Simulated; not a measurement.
# ZrCs2Cl6, PBE: a self-consistent calculation at fixed positions

Program: an electronic-structure code (development build), plane waves with its own PAW datasets. The cell is strained, with displaced atoms. It was generated, and needn't be a real material.

## Input

Lengths are in Å, energies in eV and positions fractional. Keys for the starting density, mixing and convergence are left out.

```yaml
crystal:
  lattice:
    - [-0.0301, 5.343804, 5.274699]
    - [5.051213, -0.054231, 5.298831]
    - [4.912681, 5.229403, 0.084301]
  atoms:
    - { symbol: Zr, position: [0.988997, 0.017258, 0.002187] }
    - { symbol: Cs, position: [0.242267, 0.232743, 0.265129] }
    - { symbol: Cs, position: [0.763597, 0.74966, 0.743866] }
    - { symbol: Cl, position: [0.762427, 0.23387, 0.238714] }
    - { symbol: Cl, position: [0.238646, 0.751432, 0.23227] }
    - { symbol: Cl, position: [0.231146, 0.782819, 0.757296] }
    - { symbol: Cl, position: [0.761803, 0.239376, 0.767679] }
    - { symbol: Cl, position: [0.228212, 0.25046, 0.76612] }
    - { symbol: Cl, position: [0.770363, 0.767281, 0.237652] }
kpoints:
  mp_grid: { grid: [3, 3, 3], shift: [0.5, 0.5, 0.5] }
magnetization:
  spin_polarized: false
scf:
  occupations: { method: fermi_dirac }
  lower_state_search: "off"
hamiltonian:
  pseudopotentials: { kind: paw }
  xc: pbe
basis:
  ecutwfc: 420
```

## Result

- Free energy: -22020.0747 eV per cell, -2446.6750 eV per atom (its zero depends on the PAW datasets)
- Energy extrapolated to zero smearing: -22020.0747 eV per cell
- Valence electrons: 72
- k-points at the start of the run: 14
- Spin: not polarised

Electrons near each atom are the smooth valence density's integral over a sphere (radii in Å: Zr 1.40, Cs 1.40, Cl 1.28). The spheres may overlap, only waves up to 11 Å⁻¹ are summed, and the values aren't ionic charges.

| Atom | Electrons |
|---|---|
| Zr 1 | 10.16 |
| Cs 2 | 6.69 |
| Cs 3 | 6.69 |
| Cl 4 | 6.33 |
| Cl 5 | 6.23 |
| Cl 6 | 6.28 |
| Cl 7 | 6.26 |
| Cl 8 | 6.25 |
| Cl 9 | 6.26 |

Long-wave Fourier components of the smooth valence density, as the integral over the cell of the density times exp(-iG·r), in electrons:

| h k l | d, Å | Re | Im |
|---|---|---|---|
| 0 1 0 | 6.068 | 13.1 | -1.02 |
| 1 0 0 | 6.024 | 14.0 | 0.59 |
| 1 1 1 | 5.979 | 13.1 | -0.53 |
| 0 0 1 | 5.850 | 11.6 | -0.09 |
| 1 0 1 | 5.311 | 8.47 | 1.38 |
| 1 1 0 | 5.243 | 8.57 | -0.28 |
| 0 1 1 | 4.994 | 8.46 | -1.39 |
| 2 1 1 | 3.754 | 7.11 | 0.34 |
| 0 1 -1 | 3.709 | 6.60 | -0.43 |
| 1 -1 0 | 3.700 | 6.80 | 0.84 |
| 1 2 1 | 3.656 | 6.80 | 1.55 |
| 1 1 2 | 3.580 | 6.71 | -1.46 |
| 1 0 -1 | 3.578 | 6.55 | 0.45 |
| 2 0 1 | 3.214 | 6.19 | 0.90 |

This state isn't known to be the ground state.
